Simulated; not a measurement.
# Ni2O4, r2SCAN with spin-orbit coupling: a self-consistent calculation at fixed positions

Program: an electronic-structure code (development build), plane waves with its own PAW datasets. The cell is a known structure type with other elements put in, at an estimated volume. It was generated, and needn't be a real material.

## Input

Lengths are in Å, energies in eV and positions fractional. Keys for the starting density, mixing and convergence are left out.

```yaml
crystal:
  lattice:
    - [4.519495, 0.0, 0.0]
    - [0.0, 4.519495, 0.0]
    - [0.0, 0.0, 2.827074]
  atoms:
    - { symbol: Ni, position: [0.0, 0.0, 0.0], spin: 2, spin_axis: [-0.77375, -0.38948, -0.49962] }
    - { symbol: Ni, position: [0.5, 0.5, 0.5], spin: 2, spin_axis: [-0.77375, -0.38948, -0.49962] }
    - { symbol: O, position: [0.2924, 0.2924, 0.0] }
    - { symbol: O, position: [0.2076, 0.7924, 0.5] }
    - { symbol: O, position: [0.7076, 0.7076, 0.0] }
    - { symbol: O, position: [0.7924, 0.2076, 0.5] }
kpoints:
  mp_grid: { grid: [4, 4, 6], shift: [0.0, 0.0, 0.0] }
magnetization:
  noncollinear: true
  spin_orbit: true
scf:
  occupations: { method: fermi_dirac, width: 0.0108 }
hamiltonian:
  pseudopotentials: { kind: paw_fr }
  xc: r2scan
basis:
  ecutwfc: 500
```

## Result

- Free energy: -13955.2326 eV per cell, -2325.8721 eV per atom (its zero depends on the PAW datasets)
- Energy extrapolated to zero smearing: -13955.2316 eV per cell
- Valence electrons: 60
- k-points at the start of the run: 52
- Spin: spinor wavefunctions
- Total spin moment of the cell: about (-1.6, -0.8, -1.0) μB

Electrons near each atom are the smooth valence density's integral over a sphere (radii in Å: Ni 1.38, O 0.95). The spheres may overlap, only waves up to 11 Å⁻¹ are summed, and the values aren't ionic charges. The spin moments are the program's own, under a smooth weight round each atom that overlaps its neighbours', so an atom can show some of a neighbour's spin and they needn't add up to the total.

| Atom | Electrons | Spin moment (x, y, z), μB |
|---|---|---|
| Ni 1 | 18.52 | -0.55, -0.28, -0.36 |
| Ni 2 | 18.52 | -0.56, -0.28, -0.36 |
| O 3 | 5.59 | -0.18, -0.09, -0.12 |
| O 4 | 5.59 | -0.18, -0.09, -0.12 |
| O 5 | 5.59 | -0.18, -0.09, -0.12 |
| O 6 | 5.59 | -0.18, -0.09, -0.12 |

Long-wave Fourier components of the smooth valence density, as the integral over the cell of the density times exp(-iG·r), in electrons:

| h k l | d, Å | Re | Im |
|---|---|---|---|
| 1 1 0 | 3.196 | 28.5 | 0.00 |
| 1 -1 0 | 3.196 | 28.5 | 0.00 |
| 0 1 1 | 2.397 | 19.8 | 0.00 |
| 0 1 -1 | 2.397 | 19.8 | 0.00 |
| 1 0 1 | 2.397 | 19.8 | 0.00 |
| 1 0 -1 | 2.397 | 19.8 | 0.00 |
| 0 2 0 | 2.260 | 11.0 | 0.00 |
| 2 0 0 | 2.260 | 11.0 | 0.00 |
| 1 1 1 | 2.118 | -11.9 | 0.00 |
| 1 1 -1 | 2.118 | -11.9 | 0.00 |
| 1 -1 1 | 2.118 | 11.9 | 0.00 |
| 1 -1 -1 | 2.118 | 11.9 | 0.00 |
| 1 2 0 | 2.021 | 5.96 | 0.00 |
| 1 -2 0 | 2.021 | -5.96 | 0.00 |

This state isn't known to be the ground state.
